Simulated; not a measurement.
# CsF6Bi, PBE: a self-consistent calculation at fixed positions

Program: an electronic-structure code (development build), plane waves with its own PAW datasets. The cell matches entry 1527499 of the Crystallography Open Database, at 1.007 times its volume per atom.

## Input

Lengths are in Å, energies in eV and positions fractional. Keys for the starting density, mixing and convergence are left out.

```yaml
crystal:
  lattice:
    - [3.974219, 2.294513, 2.764413]
    - [-3.974219, 2.294513, 2.764413]
    - [0.0, -4.589035, 2.764413]
  atoms:
    - { symbol: Cs, position: [0.5, 0.5, 0.5], spin: 0.125 }
    - { symbol: F, position: [0.716, 0.789, 0.103], spin: 0.125 }
    - { symbol: F, position: [0.103, 0.716, 0.789], spin: 0.125 }
    - { symbol: F, position: [0.789, 0.103, 0.716], spin: 0.125 }
    - { symbol: F, position: [0.284, 0.211, 0.897], spin: 0.125 }
    - { symbol: F, position: [0.897, 0.284, 0.211], spin: 0.125 }
    - { symbol: F, position: [0.211, 0.897, 0.284], spin: 0.125 }
    - { symbol: Bi, position: [0.0, 0.0, 0.0], spin: 0.125 }
kpoints:
  mp_grid: { grid: [4, 4, 4], shift: [0.0, 0.0, 0.0] }
magnetization:
  spin_polarized: true
scf:
  occupations: { method: fermi_dirac, width: 0.0608 }
hamiltonian:
  pseudopotentials: { kind: paw }
  xc: pbe
basis:
  ecutwfc: 420
total_charge: -1.0
```

## Result

- Free energy: -22913.1247 eV per cell, -2864.1406 eV per atom (its zero depends on the PAW datasets)
- Energy extrapolated to zero smearing: -22913.1041 eV per cell
- Valence electrons: 67
- k-points at the start of the run: 14
- Spin: collinear
- Total spin moment of the cell: about 0.6 μB

Electrons near each atom are the smooth valence density's integral over a sphere (radii in Å: Cs 1.40, F 0.96, Bi 1.40). The spheres may overlap, only waves up to 11 Å⁻¹ are summed, and the values aren't ionic charges. The spin moments are the program's own, from other spheres that don't overlap.

| Atom | Electrons | Spin moment, μB |
|---|---|---|
| Cs 1 | 6.73 | 0.01 |
| F 2 | 6.77 | 0.06 |
| F 3 | 6.77 | 0.06 |
| F 4 | 6.77 | 0.06 |
| F 5 | 6.77 | 0.06 |
| F 6 | 6.77 | 0.06 |
| F 7 | 6.77 | 0.06 |
| Bi 8 | 13.83 | 0.08 |

Long-wave Fourier components of the smooth valence density, as its integral over the cell times exp(-iG·r), in electrons:

| h k l | d, Å | Re | Im |
|---|---|---|---|
| 0 0 1 | 5.297 | 16.4 | 0.00 |
| 1 0 0 | 5.297 | 16.4 | 0.00 |
| 0 1 0 | 5.297 | 16.4 | 0.00 |
| 1 -1 0 | 3.974 | 11.3 | 0.00 |
| 0 1 -1 | 3.974 | 11.3 | 0.00 |
| 1 0 -1 | 3.974 | 11.3 | 0.00 |
| 1 0 1 | 3.552 | 15.5 | 0.00 |
| 0 1 1 | 3.552 | 15.5 | 0.00 |
| 1 1 0 | 3.552 | 15.5 | 0.00 |
| 1 -1 1 | 3.179 | 11.9 | 0.00 |
| 1 -1 -1 | 3.179 | 11.9 | 0.00 |
| 1 1 -1 | 3.179 | 11.9 | 0.00 |
| 1 1 1 | 2.764 | -19.9 | 0.00 |
| 0 0 2 | 2.648 | -6.45 | 0.00 |

This state isn't known to be the ground state.
